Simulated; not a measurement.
# O8Ag2I2, PBE: a self-consistent calculation at fixed positions

Program: an electronic-structure code (development build), plane waves with its own PAW datasets. The cell matches entry 1509390 of the Crystallography Open Database, at 1.041 times its volume per atom.

## Input

Lengths are in Å, energies in eV and positions fractional. Keys for the starting density, mixing and convergence are left out.

```yaml
crystal:
  lattice:
    - [0.0, 5.452255, 0.0]
    - [5.452255, 0.0, 0.0]
    - [2.726128, 2.726128, -6.100464]
  atoms:
    - { symbol: O, position: [0.18, 0.25, 0.9] }
    - { symbol: O, position: [0.75, 0.92, 0.4] }
    - { symbol: O, position: [0.42, 0.85, 0.9] }
    - { symbol: O, position: [0.35, 0.68, 0.4] }
    - { symbol: O, position: [0.82, 0.75, 0.1] }
    - { symbol: O, position: [0.25, 0.08, 0.6] }
    - { symbol: O, position: [0.58, 0.15, 0.1] }
    - { symbol: O, position: [0.65, 0.32, 0.6] }
    - { symbol: Ag, position: [0.125, 0.375, 0.25] }
    - { symbol: Ag, position: [0.875, 0.625, 0.75] }
    - { symbol: I, position: [0.375, 0.125, 0.75] }
    - { symbol: I, position: [0.625, 0.875, 0.25] }
kpoints:
  mp_grid: { grid: [4, 4, 3], shift: [0.5, 0.5, 0.0] }
magnetization:
  spin_polarized: false
scf:
  occupations: { method: fermi_dirac }
  lower_state_search: "off"
hamiltonian:
  pseudopotentials: { kind: paw }
  xc: pbe
basis:
  ecutwfc: 420
```

## Result

- Free energy: -34714.5697 eV per cell, -2892.8808 eV per atom (its zero depends on the PAW datasets)
- Energy extrapolated to zero smearing: -34714.5697 eV per cell
- Valence electrons: 120
- k-points at the start of the run: 24
- Spin: not polarised

Electrons near each atom are the smooth valence density's integral over a sphere (radii in Å: O 0.95, Ag 1.40, I 1.40). The spheres may overlap, only waves up to 11 Å⁻¹ are summed, and the values aren't ionic charges.

| Atom | Electrons |
|---|---|
| O 1 | 6.08 |
| O 2 | 6.08 |
| O 3 | 6.08 |
| O 4 | 6.08 |
| O 5 | 6.08 |
| O 6 | 6.08 |
| O 7 | 6.08 |
| O 8 | 6.08 |
| Ag 9 | 17.67 |
| Ag 10 | 17.67 |
| I 11 | 20.07 |
| I 12 | 20.07 |

Long-wave Fourier components of the smooth valence density, as its integral over the cell times exp(-iG·r), in electrons:

| h k l | d, Å | Re | Im |
|---|---|---|---|
| 0 1 0 | 4.978 | 7.36 | 0.00 |
| 0 1 1 | 4.978 | 7.36 | 0.00 |
| 1 0 0 | 4.978 | -7.36 | 0.00 |
| 1 0 1 | 4.978 | 7.36 | 0.00 |
| 0 1 2 | 3.260 | -3.57 | 0.00 |
| 0 1 -1 | 3.260 | -3.57 | 0.00 |
| 1 0 2 | 3.260 | 3.57 | 0.00 |
| 1 0 -1 | 3.260 | -3.57 | 0.00 |
| 1 1 2 | 3.259 | 52.6 | 0.00 |
| 1 -1 1 | 3.259 | 52.6 | 0.00 |
| 1 -1 -1 | 3.259 | -52.6 | 0.00 |
| 1 1 0 | 3.259 | -52.6 | 0.00 |
| 0 0 2 | 3.050 | -34.3 | 0.00 |
| 0 2 1 | 2.726 | 29.2 | 0.00 |

This state isn't known to be the ground state.
